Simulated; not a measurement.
# MnF3K, PBE: a self-consistent calculation at fixed positions

Program: an electronic-structure code (development build), plane waves with its own PAW datasets. The cell is strained, with displaced atoms. It was generated, and needn't be a real material.

## Input

Lengths are in Å, energies in eV and positions fractional. Keys for the starting density, mixing and convergence are left out.

```yaml
crystal:
  lattice:
    - [4.273902, 0.00071, -0.00282]
    - [0.00071, 4.275969, 0.000361]
    - [-0.00282, 0.000361, 4.270276]
  atoms:
    - { symbol: Mn, position: [0.449917, 0.428024, 0.49712] }
    - { symbol: F, position: [0.059554, 0.487849, 0.423802] }
    - { symbol: F, position: [0.460573, 0.033489, 0.544976] }
    - { symbol: F, position: [0.517868, 0.4974, 0.98386] }
    - { symbol: K, position: [0.97189, 0.025526, 0.906027] }
kpoints:
  mp_grid: { grid: [4, 4, 4], shift: [0.0, 0.5, 0.5] }
magnetization:
  spin_polarized: false
scf:
  occupations: { method: fermi_dirac }
  lower_state_search: "off"
hamiltonian:
  pseudopotentials: { kind: paw }
  xc: pbe
basis:
  ecutwfc: 420
```

## Result

- Free energy: -7861.8380 eV per cell, -1572.3676 eV per atom (its zero depends on the PAW datasets)
- Energy extrapolated to zero smearing: -7861.7178 eV per cell
- Valence electrons: 45
- k-points at the start of the run: 32
- Spin: not polarised

Electrons near each atom are the smooth valence density's integral over a sphere (radii in Å: Mn 1.40, F 0.96, K 1.40). The spheres may overlap, only waves up to 11 Å⁻¹ are summed, and the values aren't ionic charges.

| Atom | Electrons |
|---|---|
| Mn 1 | 15.60 |
| F 2 | 6.77 |
| F 3 | 6.80 |
| F 4 | 6.66 |
| K 5 | 7.84 |

Long-wave Fourier components of the smooth valence density, as its integral over the cell times exp(-iG·r), in electrons:

| h k l | d, Å | Re | Im |
|---|---|---|---|
| 0 1 0 | 4.276 | -11.0 | -8.24 |
| 1 0 0 | 4.274 | -11.7 | -5.76 |
| 0 0 1 | 4.270 | -12.1 | 2.89 |
| 1 1 0 | 3.023 | 7.22 | 8.22 |
| 1 0 -1 | 3.023 | 10.3 | 9.16 |
| 1 -1 0 | 3.022 | 10.7 | -0.51 |
| 0 1 1 | 3.022 | 8.22 | 11.7 |
| 0 1 -1 | 3.021 | 7.25 | -1.17 |
| 1 0 1 | 3.019 | 8.04 | 6.24 |
| 1 1 -1 | 2.469 | 9.64 | -11.3 |
| 1 -1 -1 | 2.468 | 6.10 | -1.33 |
| 1 1 1 | 2.467 | 11.2 | -4.47 |
| 1 -1 1 | 2.466 | 7.71 | 5.27 |
| 0 2 0 | 2.138 | 20.6 | 4.34 |

This state isn't known to be the ground state.
